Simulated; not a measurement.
# Ta2O7SrLi2, a composed functional: a self-consistent calculation at fixed positions

Program: an electronic-structure code (development build), plane waves with its own PAW datasets. The cell matches entry 7221013 of the Crystallography Open Database, at 1.008 times its volume per atom.

## Input

Lengths are in Å, energies in eV and positions fractional. Keys for the starting density, mixing and convergence are left out.

```yaml
crystal:
  lattice:
    - [0.0, 3.960533, 0.0]
    - [3.960533, 0.0, 0.0]
    - [1.980266, 1.980266, -9.124496]
  atoms:
    - { symbol: Ta, position: [0.38532, 0.38532, 0.22936] }
    - { symbol: Ta, position: [0.61468, 0.61468, 0.77064] }
    - { symbol: O, position: [0.2817, 0.2817, 0.4366] }
    - { symbol: O, position: [0.7183, 0.7183, 0.5634] }
    - { symbol: O, position: [0.6014, 0.1014, 0.7972] }
    - { symbol: O, position: [0.1014, 0.6014, 0.7972] }
    - { symbol: O, position: [0.3986, 0.8986, 0.2028] }
    - { symbol: O, position: [0.8986, 0.3986, 0.2028] }
    - { symbol: Sr, position: [0.0, 0.0, 0.0] }
    - { symbol: O, position: [0.5, 0.5, 0.0] }
    - { symbol: Li, position: [0.75, 0.25, 0.5] }
    - { symbol: Li, position: [0.25, 0.75, 0.5] }
kpoints:
  mp_grid: { grid: [5, 5, 2], shift: [0.5, 0.5, 0.5] }
magnetization:
  spin_polarized: false
scf:
  occupations: { method: gaussian, width: 0.1198 }
  lower_state_search: "off"
hamiltonian:
  pseudopotentials: { kind: paw }
  xc: { exchange: rpbe, correlation: pbe }
basis:
  ecutwfc: 420
```

## Result

- Free energy: -27851.7315 eV per cell, -2320.9776 eV per atom (its zero depends on the PAW datasets)
- Energy extrapolated to zero smearing: -27851.7315 eV per cell
- Valence electrons: 84
- k-points at the start of the run: 15
- Spin: not polarised

Electrons near each atom are the smooth valence density's integral over a sphere (radii in Å: Ta 1.40, O 0.95, Sr 1.40, Li 1.40). The spheres may overlap, only waves up to 11 Å⁻¹ are summed, and the values aren't ionic charges.

| Atom | Electrons |
|---|---|
| Ta 1 | 11.90 |
| Ta 2 | 11.90 |
| O 3 | 5.78 |
| O 4 | 5.78 |
| O 5 | 5.81 |
| O 6 | 5.81 |
| O 7 | 5.81 |
| O 8 | 5.81 |
| Sr 9 | 8.07 |
| O 10 | 5.77 |
| Li 11 | 3.18 |
| Li 12 | 3.18 |

Long-wave Fourier components of the smooth valence density, as its integral over the cell times exp(-iG·r), in electrons:

| h k l | d, Å | Re | Im |
|---|---|---|---|
| 0 0 1 | 9.124 | 8.39 | 0.00 |
| 0 0 2 | 4.562 | -11.1 | 0.00 |
| 0 1 0 | 3.870 | -13.4 | 0.00 |
| 0 1 1 | 3.870 | -13.4 | 0.00 |
| 1 0 0 | 3.870 | -13.4 | 0.00 |
| 1 0 1 | 3.870 | -13.4 | 0.00 |
| 0 1 -1 | 3.319 | 13.7 | 0.00 |
| 1 0 -1 | 3.319 | 13.7 | 0.00 |
| 0 1 2 | 3.319 | 13.7 | 0.00 |
| 1 0 2 | 3.319 | 13.7 | 0.00 |
| 0 0 3 | 3.042 | -16.9 | 0.00 |
| 1 1 1 | 2.800 | 8.28 | 0.00 |
| 1 -1 0 | 2.800 | 8.28 | 0.00 |
| 0 1 -2 | 2.684 | 2.75 | 0.00 |

This state isn't known to be the ground state.
